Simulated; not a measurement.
# O3Sn2K2, PBE: a self-consistent calculation at fixed positions

Program: an electronic-structure code (development build), plane waves with its own PAW datasets. The cell is strained, with displaced atoms. It was generated, and needn't be a real material.

## Input

Lengths are in Å, energies in eV and positions fractional. Keys for the starting density, mixing and convergence are left out.

```yaml
crystal:
  lattice:
    - [2.987551, 1.760705, 4.739091]
    - [-3.025078, 1.691805, 4.787661]
    - [-0.078432, -3.530137, 4.791534]
  atoms:
    - { symbol: O, position: [0.991974, 0.988719, 0.500105] }
    - { symbol: O, position: [0.503392, 0.988136, 0.992923] }
    - { symbol: O, position: [0.99913, 0.501824, 0.02317] }
    - { symbol: Sn, position: [0.241354, 0.242386, 0.233228] }
    - { symbol: Sn, position: [0.750622, 0.733618, 0.768958] }
    - { symbol: K, position: [0.012174, 0.990112, 0.99866] }
    - { symbol: K, position: [0.481586, 0.508354, 0.500017] }
kpoints:
  mp_grid: { grid: [4, 4, 4], shift: [0.5, 0.0, 0.0] }
magnetization:
  spin_polarized: false
scf:
  occupations: { method: fermi_dirac, width: 0.0316 }
  lower_state_search: "off"
hamiltonian:
  pseudopotentials: { kind: paw }
  xc: pbe
basis:
  ecutwfc: 420
```

## Result

- Free energy: -16828.6198 eV per cell, -2404.0885 eV per atom (its zero depends on the PAW datasets)
- Energy extrapolated to zero smearing: -16828.6198 eV per cell
- Valence electrons: 64
- k-points at the start of the run: 32
- Spin: not polarised

Electrons near each atom are the smooth valence density's integral over a sphere (radii in Å: O 0.95, Sn 1.40, K 1.40). The spheres may overlap, only waves up to 11 Å⁻¹ are summed, and the values aren't ionic charges.

| Atom | Electrons |
|---|---|
| O 1 | 5.63 |
| O 2 | 5.65 |
| O 3 | 5.73 |
| Sn 4 | 12.54 |
| Sn 5 | 12.38 |
| K 6 | 7.85 |
| K 7 | 7.84 |

Long-wave Fourier components of the smooth valence density, as its integral over the cell times exp(-iG·r), in electrons:

| h k l | d, Å | Re | Im |
|---|---|---|---|
| 0 0 1 | 4.950 | 7.87 | -0.53 |
| 1 0 0 | 4.915 | 6.12 | -0.88 |
| 0 1 0 | 4.874 | 4.90 | 1.59 |
| 1 1 1 | 4.772 | -18.7 | -1.04 |
| 0 1 1 | 4.283 | -12.8 | -0.20 |
| 1 1 0 | 4.215 | -12.8 | -1.34 |
| 1 0 1 | 4.173 | -12.8 | -1.16 |
| 1 0 -1 | 3.057 | 22.1 | 1.44 |
| 1 -1 0 | 3.005 | 21.7 | -0.49 |
| 0 1 -1 | 2.997 | 21.7 | 0.59 |
| 1 1 2 | 2.973 | 21.2 | 2.91 |
| 1 2 1 | 2.954 | 21.1 | 0.64 |
| 2 1 1 | 2.935 | 20.9 | 2.57 |
| 1 -1 -1 | 2.600 | -11.4 | -1.37 |

This state isn't known to be the ground state.
